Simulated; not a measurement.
# O6Pb2TeFe, PBE: a self-consistent calculation at fixed positions

Program: an electronic-structure code (development build), plane waves with its own PAW datasets. The cell is a known structure type with other elements put in, then strained and with its atoms displaced. It was generated, and needn't be a real material.

## Input

Lengths are in Å, energies in eV and positions fractional. Keys for the starting density, mixing and convergence are left out.

```yaml
crystal:
  lattice:
    - [-0.049864, 4.116169, 4.117393]
    - [3.865854, 0.013742, 4.053786]
    - [3.839662, 4.02637, 0.039934]
  atoms:
    - { symbol: O, position: [0.736465, 0.290181, 0.253216] }
    - { symbol: O, position: [0.298918, 0.74015, 0.22483] }
    - { symbol: O, position: [0.248034, 0.761232, 0.754457] }
    - { symbol: O, position: [0.742583, 0.272518, 0.723645] }
    - { symbol: O, position: [0.285429, 0.25864, 0.708226] }
    - { symbol: O, position: [0.742075, 0.763059, 0.233395] }
    - { symbol: Pb, position: [0.26312, 0.29652, 0.236027] }
    - { symbol: Pb, position: [0.735938, 0.746951, 0.779764] }
    - { symbol: Te, position: [0.489357, 0.508062, 0.52534] }
    - { symbol: Fe, position: [0.998863, 0.014712, 0.032161] }
kpoints:
  mp_grid: { grid: [4, 4, 4], shift: [0.0, 0.5, 0.0] }
magnetization:
  spin_polarized: false
scf:
  occupations: { method: fermi_dirac }
  lower_state_search: "off"
hamiltonian:
  pseudopotentials: { kind: paw }
  xc: pbe
basis:
  ecutwfc: 420
```

## Result

- Free energy: -38670.9054 eV per cell, -3867.0905 eV per atom (its zero depends on the PAW datasets)
- Energy extrapolated to zero smearing: -38670.7935 eV per cell
- Valence electrons: 96
- k-points at the start of the run: 32
- Spin: not polarised

Electrons near each atom are the smooth valence density's integral over a sphere (radii in Å: O 0.95, Pb 1.40, Te 1.40, Fe 1.40). The spheres may overlap, only waves up to 11 Å⁻¹ are summed, and the values aren't ionic charges.

| Atom | Electrons |
|---|---|
| O 1 | 5.77 |
| O 2 | 5.69 |
| O 3 | 5.75 |
| O 4 | 5.74 |
| O 5 | 5.75 |
| O 6 | 5.63 |
| Pb 7 | 11.78 |
| Pb 8 | 11.80 |
| Te 9 | 15.50 |
| Fe 10 | 15.72 |

Long-wave Fourier components of the smooth valence density, as its integral over the cell times exp(-iG·r), in electrons:

| h k l | d, Å | Re | Im |
|---|---|---|---|
| 1 0 0 | 4.695 | -4.01 | -0.29 |
| 1 1 1 | 4.617 | 1.26 | -2.43 |
| 0 1 0 | 4.600 | -3.59 | 0.00 |
| 0 0 1 | 4.559 | 3.31 | -1.16 |
| 1 1 0 | 4.065 | 16.2 | 0.22 |
| 1 0 1 | 4.063 | 15.4 | -1.77 |
| 0 1 1 | 3.877 | 14.9 | 1.65 |
| 2 1 1 | 2.911 | 25.2 | -5.42 |
| 0 1 -1 | 2.838 | 24.7 | 3.70 |
| 1 -1 0 | 2.832 | 25.3 | 2.83 |
| 1 0 -1 | 2.813 | 24.1 | 4.09 |
| 1 2 1 | 2.798 | 23.1 | -7.45 |
| 1 1 2 | 2.779 | 22.6 | -8.95 |
| 2 0 1 | 2.471 | 3.23 | -2.11 |

This state isn't known to be the ground state.
